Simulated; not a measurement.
# Zr2S2, a composed functional: a self-consistent calculation at fixed positions

Program: an electronic-structure code (development build), plane waves with its own PAW datasets. The cell is strained, with displaced atoms. It was generated, and needn't be a real material.

## Input

Lengths are in Å, energies in eV and positions fractional. Keys for the starting density, mixing and convergence are left out.

```yaml
crystal:
  lattice:
    - [3.484137, 0.005037, -0.000558]
    - [0.005037, 3.482265, 0.004216]
    - [-0.000993, 0.007493, 6.18954]
  atoms:
    - { symbol: Zr, position: [0.990995, 0.486611, 0.19232] }
    - { symbol: Zr, position: [0.487306, 0.994276, 0.799733] }
    - { symbol: S, position: [0.014941, 0.505236, 0.691999] }
    - { symbol: S, position: [0.513867, 0.007482, 0.307873] }
kpoints:
  mp_grid: { grid: [5, 5, 3], shift: [0.0, 0.0, 0.0] }
magnetization:
  spin_polarized: false
scf:
  occupations: { method: fermi_dirac }
  lower_state_search: "off"
hamiltonian:
  pseudopotentials: { kind: paw }
  xc: { exchange: { rpbe: 0.15, b88: 0.85 }, correlation: lyp }
basis:
  ecutwfc: 420
```

## Result

- Free energy: -10209.1580 eV per cell, -2552.2895 eV per atom (its zero depends on the PAW datasets)
- Energy extrapolated to zero smearing: -10209.1225 eV per cell
- Valence electrons: 36
- k-points at the start of the run: 38
- Spin: not polarised

Electrons near each atom are the smooth valence density's integral over a sphere (radii in Å: Zr 1.40, S 1.32). The spheres may overlap, only waves up to 11 Å⁻¹ are summed, and the values aren't ionic charges.

| Atom | Electrons |
|---|---|
| Zr 1 | 10.13 |
| Zr 2 | 10.15 |
| S 3 | 5.62 |
| S 4 | 5.61 |

Long-wave Fourier components of the smooth valence density, as its integral over the cell times exp(-iG·r), in electrons:

| h k l | d, Å | Re | Im |
|---|---|---|---|
| 0 0 1 | 6.189 | 3.08 | 0.16 |
| 1 0 0 | 3.484 | 0.01 | -0.19 |
| 0 1 0 | 3.482 | 0.02 | -0.39 |
| 0 0 2 | 3.095 | -13.8 | -0.48 |
| 0 1 1 | 3.038 | -1.18 | 6.10 |
| 1 0 -1 | 3.037 | -0.99 | 6.20 |
| 1 0 1 | 3.036 | 1.56 | -6.24 |
| 0 1 -1 | 3.032 | 0.63 | -6.30 |
| 1 1 0 | 2.467 | -12.4 | -0.69 |
| 1 -1 0 | 2.459 | -12.4 | 0.10 |
| 0 1 2 | 2.316 | -0.50 | 7.32 |
| 1 0 -2 | 2.314 | 0.09 | 7.25 |
| 1 0 2 | 2.313 | 0.41 | -7.03 |
| 0 1 -2 | 2.311 | -0.03 | -6.96 |

This state isn't known to be the ground state.
